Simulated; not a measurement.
# Dy2O2Cl2, PBE: a self-consistent calculation at fixed positions

Program: an electronic-structure code (development build), plane waves with its own PAW datasets. The cell is a known structure type with other elements put in, at an estimated volume. It was generated, and needn't be a real material.

## Input

Lengths are in Å, energies in eV and positions fractional. Keys for the starting density, mixing and convergence are left out.

```yaml
crystal:
  lattice:
    - [3.887855, 0.0, 0.0]
    - [0.0, 3.887855, 0.0]
    - [0.0, 0.0, 7.374052]
  atoms:
    - { symbol: Dy, position: [0.0, 0.5, 0.16] }
    - { symbol: Dy, position: [0.5, 0.0, 0.84] }
    - { symbol: O, position: [0.0, 0.0, 0.0] }
    - { symbol: O, position: [0.5, 0.5, 0.0] }
    - { symbol: Cl, position: [0.0, 0.5, 0.64] }
    - { symbol: Cl, position: [0.5, 0.0, 0.36] }
kpoints:
  mp_grid: { grid: [5, 5, 3], shift: [0.0, 0.0, 0.5] }
magnetization:
  spin_polarized: false
scf:
  occupations: { method: fermi_dirac }
  lower_state_search: "off"
hamiltonian:
  pseudopotentials: { kind: paw }
  xc: pbe
basis:
  ecutwfc: 420
```

## Result

- Free energy: -24508.8729 eV per cell, -4084.8122 eV per atom (its zero depends on the PAW datasets)
- Energy extrapolated to zero smearing: -24508.1452 eV per cell
- Valence electrons: 66
- k-points at the start of the run: 12
- Spin: not polarised

Electrons near each atom are the smooth valence density's integral over a sphere (radii in Å: Dy 1.40, O 0.95, Cl 1.28). The spheres may overlap, only waves up to 11 Å⁻¹ are summed, and the values aren't ionic charges.

| Atom | Electrons |
|---|---|
| Dy 1 | 17.87 |
| Dy 2 | 17.87 |
| O 3 | 5.69 |
| O 4 | 5.69 |
| Cl 5 | 6.21 |
| Cl 6 | 6.21 |

Long-wave Fourier components of the smooth valence density, as its integral over the cell times exp(-iG·r), in electrons:

| h k l | d, Å | Re | Im |
|---|---|---|---|
| 0 0 1 | 7.374 | 22.9 | 0.00 |
| 0 0 2 | 3.687 | -3.68 | 0.00 |
| 0 1 1 | 3.439 | 0.00 | 16.7 |
| 0 1 -1 | 3.439 | 0.00 | -16.7 |
| 1 0 1 | 3.439 | 0.00 | -16.7 |
| 1 0 -1 | 3.439 | 0.00 | 16.7 |
| 1 1 0 | 2.749 | -21.2 | 0.00 |
| 1 -1 0 | 2.749 | -21.2 | 0.00 |
| 0 1 2 | 2.675 | 0.00 | 26.8 |
| 0 1 -2 | 2.675 | 0.00 | -26.8 |
| 1 0 2 | 2.675 | 0.00 | -26.8 |
| 1 0 -2 | 2.675 | 0.00 | 26.8 |
| 1 1 1 | 2.576 | -0.49 | 0.00 |
| 1 1 -1 | 2.576 | -0.49 | 0.00 |

This state isn't known to be the ground state.
